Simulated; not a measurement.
# Cu4HgYb, r2SCAN: a self-consistent calculation at fixed positions

Program: an electronic-structure code (development build), plane waves with its own PAW datasets. The cell is a known structure type with other elements put in, then strained and with its atoms displaced. It was generated, and needn't be a real material.

## Input

Lengths are in Å, energies in eV and positions fractional. Keys for the starting density, mixing and convergence are left out.

```yaml
crystal:
  lattice:
    - [0.052678, 3.545349, 3.556584]
    - [3.627472, -0.03616, 3.645422]
    - [3.560348, 3.567061, 0.030965]
  atoms:
    - { symbol: Cu, position: [0.361757, 0.40761, 0.374627] }
    - { symbol: Cu, position: [0.97593, 0.385862, 0.337116] }
    - { symbol: Cu, position: [0.486871, 0.342635, 0.865133] }
    - { symbol: Cu, position: [0.33199, 0.96539, 0.357553] }
    - { symbol: Hg, position: [0.971789, 0.999018, 0.992773] }
    - { symbol: Yb, position: [0.763153, 0.759046, 0.736937] }
kpoints:
  mp_grid: { grid: [5, 4, 5], shift: [0.5, 0.5, 0.0] }
magnetization:
  spin_polarized: false
scf:
  occupations: { method: fermi_dirac }
  lower_state_search: standard
hamiltonian:
  pseudopotentials: { kind: paw }
  xc: r2scan
basis:
  ecutwfc: 500
```

## Result

- Free energy: -54157.7542 eV per cell, -9026.2924 eV per atom (its zero depends on the PAW datasets)
- Energy extrapolated to zero smearing: -54157.6857 eV per cell
- Valence electrons: 120
- k-points at the start of the run: 50
- Spin: not polarised

Electrons near each atom are the smooth valence density's integral over a sphere (radii in Å: Cu 1.40, Hg 1.40, Yb 1.40). The spheres may overlap, only waves up to 11 Å⁻¹ are summed, and the values aren't ionic charges.

| Atom | Electrons |
|---|---|
| Cu 1 | 18.86 |
| Cu 2 | 19.30 |
| Cu 3 | 18.90 |
| Cu 4 | 19.10 |
| Hg 5 | 18.79 |
| Yb 6 | 22.15 |

Long-wave Fourier components of the smooth valence density, as its integral over the cell times exp(-iG·r), in electrons:

| h k l | d, Å | Re | Im |
|---|---|---|---|
| 0 1 0 | 4.203 | -2.51 | -10.7 |
| 1 1 1 | 4.147 | 4.06 | 16.0 |
| 0 0 1 | 4.099 | -5.71 | -6.30 |
| 1 0 0 | 4.066 | -2.07 | -3.86 |
| 1 1 0 | 3.584 | -9.19 | 7.49 |
| 1 0 1 | 3.574 | -26.8 | 6.29 |
| 0 1 1 | 3.566 | -6.12 | 1.88 |
| 1 2 1 | 2.571 | 27.4 | 4.38 |
| 0 1 -1 | 2.551 | 27.5 | -2.75 |
| 1 -1 0 | 2.529 | 26.0 | -8.06 |
| 1 1 2 | 2.520 | 25.4 | 5.61 |
| 2 1 1 | 2.510 | 23.6 | 3.43 |
| 1 0 -1 | 2.487 | 32.8 | 21.5 |
| 1 2 0 | 2.190 | 16.1 | -32.7 |

This state isn't known to be the ground state.
